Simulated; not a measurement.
# Zr8As8, a composed functional: a self-consistent calculation at fixed positions

Program: an electronic-structure code (development build), plane waves with its own PAW datasets. The cell is a known structure type with other elements put in, at an estimated volume. It was generated, and needn't be a real material.

## Input

Lengths are in Å, energies in eV and positions fractional. Keys for the starting density, mixing and convergence are left out.

```yaml
crystal:
  lattice:
    - [5.540247, 0.0, 0.0]
    - [0.0, 5.822268, 0.0]
    - [0.0, 0.0, 10.141825]
  atoms:
    - { symbol: Zr, position: [0.09601, 0.1126, 0.41525] }
    - { symbol: Zr, position: [0.40399, 0.8874, 0.91525] }
    - { symbol: Zr, position: [0.59601, 0.3874, 0.58475] }
    - { symbol: Zr, position: [0.90399, 0.6126, 0.08475] }
    - { symbol: As, position: [0.17162, 0.1812, 0.1073] }
    - { symbol: As, position: [0.32838, 0.8188, 0.6073] }
    - { symbol: As, position: [0.67162, 0.3188, 0.8927] }
    - { symbol: As, position: [0.82838, 0.6812, 0.3927] }
    - { symbol: Zr, position: [0.6708, 0.1553, 0.21741] }
    - { symbol: Zr, position: [0.8292, 0.8447, 0.71741] }
    - { symbol: Zr, position: [0.1708, 0.3447, 0.78259] }
    - { symbol: Zr, position: [0.3292, 0.6553, 0.28259] }
    - { symbol: As, position: [0.40909, 0.42643, 0.02999] }
    - { symbol: As, position: [0.09091, 0.57357, 0.52999] }
    - { symbol: As, position: [0.90909, 0.07357, 0.97001] }
    - { symbol: As, position: [0.59091, 0.92643, 0.47001] }
kpoints:
  mp_grid: { grid: [3, 3, 2], shift: [0.0, 0.0, 0.5] }
magnetization:
  spin_polarized: false
scf:
  occupations: { method: cold, width: 0.0795 }
  lower_state_search: "off"
hamiltonian:
  pseudopotentials: { kind: paw }
  xc: { exchange: { pbe: 0.46, b88: 0.54 }, correlation: lda }
basis:
  ecutwfc: 420
```

## Result

- Free energy: -73068.7820 eV per cell, -4566.7989 eV per atom (its zero depends on the PAW datasets)
- Energy extrapolated to zero smearing: -73068.7796 eV per cell
- Valence electrons: 216
- k-points at the start of the run: 4
- Spin: not polarised

Electrons near each atom are the smooth valence density's integral over a sphere (radii in Å: Zr 1.40, As 1.40). The spheres may overlap, only waves up to 11 Å⁻¹ are summed, and the values aren't ionic charges.

| Atom | Electrons |
|---|---|
| Zr 1 | 10.02 |
| Zr 2 | 10.02 |
| Zr 3 | 10.02 |
| Zr 4 | 10.02 |
| As 5 | 14.87 |
| As 6 | 14.87 |
| As 7 | 14.87 |
| As 8 | 14.87 |
| Zr 9 | 10.04 |
| Zr 10 | 10.04 |
| Zr 11 | 10.04 |
| Zr 12 | 10.04 |
| As 13 | 14.98 |
| As 14 | 14.98 |
| As 15 | 14.98 |
| As 16 | 14.98 |

Long-wave Fourier components of the smooth valence density, as its integral over the cell times exp(-iG·r), in electrons:

| h k l | d, Å | Re | Im |
|---|---|---|---|
| 0 0 2 | 5.071 | 43.0 | 0.00 |
| 0 1 1 | 5.049 | 0.00 | -44.3 |
| 0 1 -1 | 5.049 | 0.00 | -44.3 |
| 1 0 1 | 4.862 | 0.00 | -5.16 |
| 1 0 -1 | 4.862 | 0.00 | 5.16 |
| 1 1 0 | 4.013 | 0.00 | 7.35 |
| 1 -1 0 | 4.013 | 0.00 | 7.35 |
| 0 1 2 | 3.824 | 0.00 | 9.72 |
| 0 1 -2 | 3.824 | 0.00 | -9.72 |
| 1 0 2 | 3.741 | -23.2 | 0.00 |
| 1 0 -2 | 3.741 | 23.2 | 0.00 |
| 1 1 1 | 3.732 | 23.2 | 9.26 |
| 1 1 -1 | 3.732 | 23.2 | -9.26 |
| 1 -1 1 | 3.732 | 23.2 | -9.26 |

This state isn't known to be the ground state.
